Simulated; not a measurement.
# Cs2Mn4O6, PBE: a self-consistent calculation at fixed positions

Program: an electronic-structure code (development build), plane waves with its own PAW datasets. The cell is a known structure type with other elements put in, at an estimated volume. It was generated, and needn't be a real material.

## Input

Lengths are in Å, energies in eV and positions fractional. Keys for the starting density, mixing and convergence are left out.

```yaml
crystal:
  lattice:
    - [5.61472175, 2.24496741, 1.81850008]
    - [0.0, -4.48993382, 0.0]
    - [-5.61472175, -2.24496741, 5.45550025]
  atoms:
    - { symbol: Cs, position: [0.25, 0.0, 0.25] }
    - { symbol: Cs, position: [0.75, 0.0, 0.75] }
    - { symbol: Mn, position: [0.28245, 0.6883, 0.90585] }
    - { symbol: Mn, position: [0.78245, 0.6883, 0.40585] }
    - { symbol: Mn, position: [0.21755, 0.3117, 0.59415] }
    - { symbol: Mn, position: [0.71755, 0.3117, 0.09415] }
    - { symbol: O, position: [0.3045, 0.203, 0.8985] }
    - { symbol: O, position: [0.8045, 0.203, 0.3985] }
    - { symbol: O, position: [0.1955, 0.797, 0.6015] }
    - { symbol: O, position: [0.6955, 0.797, 0.1015] }
    - { symbol: O, position: [0.0, 0.5, 0.0] }
    - { symbol: O, position: [0.5, 0.5, 0.5] }
kpoints:
  mp_grid: { grid: [4, 4, 3], shift: [0.5, 0.0, 0.0] }
magnetization:
  spin_polarized: true
scf:
  occupations: { method: gaussian, width: 0.0582 }
hamiltonian:
  pseudopotentials: { kind: paw }
  xc: pbe
basis:
  ecutwfc: 420
```

## Result

- Free energy: -30341.0162 eV per cell, -2528.4180 eV per atom (its zero depends on the PAW datasets)
- Energy extrapolated to zero smearing: -30341.0135 eV per cell
- Valence electrons: 114
- k-points at the start of the run: 24 (the crystal's symmetry wasn't imposed)
- Spin: collinear
- Total spin moment of the cell: about 0.0 μB

Electrons near each atom are the smooth valence density's integral over a sphere (radii in Å: Cs 1.40, Mn 1.40, O 0.95). The spheres may overlap, only waves up to 11 Å⁻¹ are summed, and the values aren't ionic charges. The spin moments are the program's own, from other spheres that don't overlap.

| Atom | Electrons | Spin moment, μB |
|---|---|---|
| Cs 1 | 6.79 | 0.00 |
| Cs 2 | 6.79 | 0.00 |
| Mn 3 | 14.02 | -3.72 |
| Mn 4 | 14.02 | 3.72 |
| Mn 5 | 14.02 | 3.72 |
| Mn 6 | 14.02 | -3.72 |
| O 7 | 5.57 | 0.01 |
| O 8 | 5.57 | -0.01 |
| O 9 | 5.57 | -0.01 |
| O 10 | 5.57 | 0.01 |
| O 11 | 5.56 | -0.10 |
| O 12 | 5.56 | 0.10 |

Long-wave Fourier components of the smooth valence density, as its integral over the cell times exp(-iG·r), in electrons:

| h k l | d, Å | Re | Im |
|---|---|---|---|
| 1 0 -1 | 5.615 | -31.7 | 0.00 |
| 1 -1 -1 | 4.169 | -12.6 | 0.00 |
| 0 1 0 | 4.169 | -12.6 | 0.00 |
| 0 0 2 | 3.460 | 24.5 | 0.00 |
| 1 0 1 | 3.460 | 24.5 | 0.00 |
| 2 -1 -2 | 2.875 | 19.9 | 0.00 |
| 1 1 -1 | 2.875 | 19.9 | 0.00 |
| 0 1 2 | 2.826 | -36.3 | 0.00 |
| 1 -1 1 | 2.826 | -36.3 | 0.00 |
| 2 0 -2 | 2.807 | 21.4 | 0.00 |
| 1 0 -3 | 2.608 | -43.2 | 0.00 |
| 2 0 0 | 2.608 | -43.2 | 0.00 |
| 1 -1 -3 | 2.524 | 1.58 | 0.00 |
| 2 -1 0 | 2.524 | 1.56 | 0.00 |

This state isn't known to be the ground state.
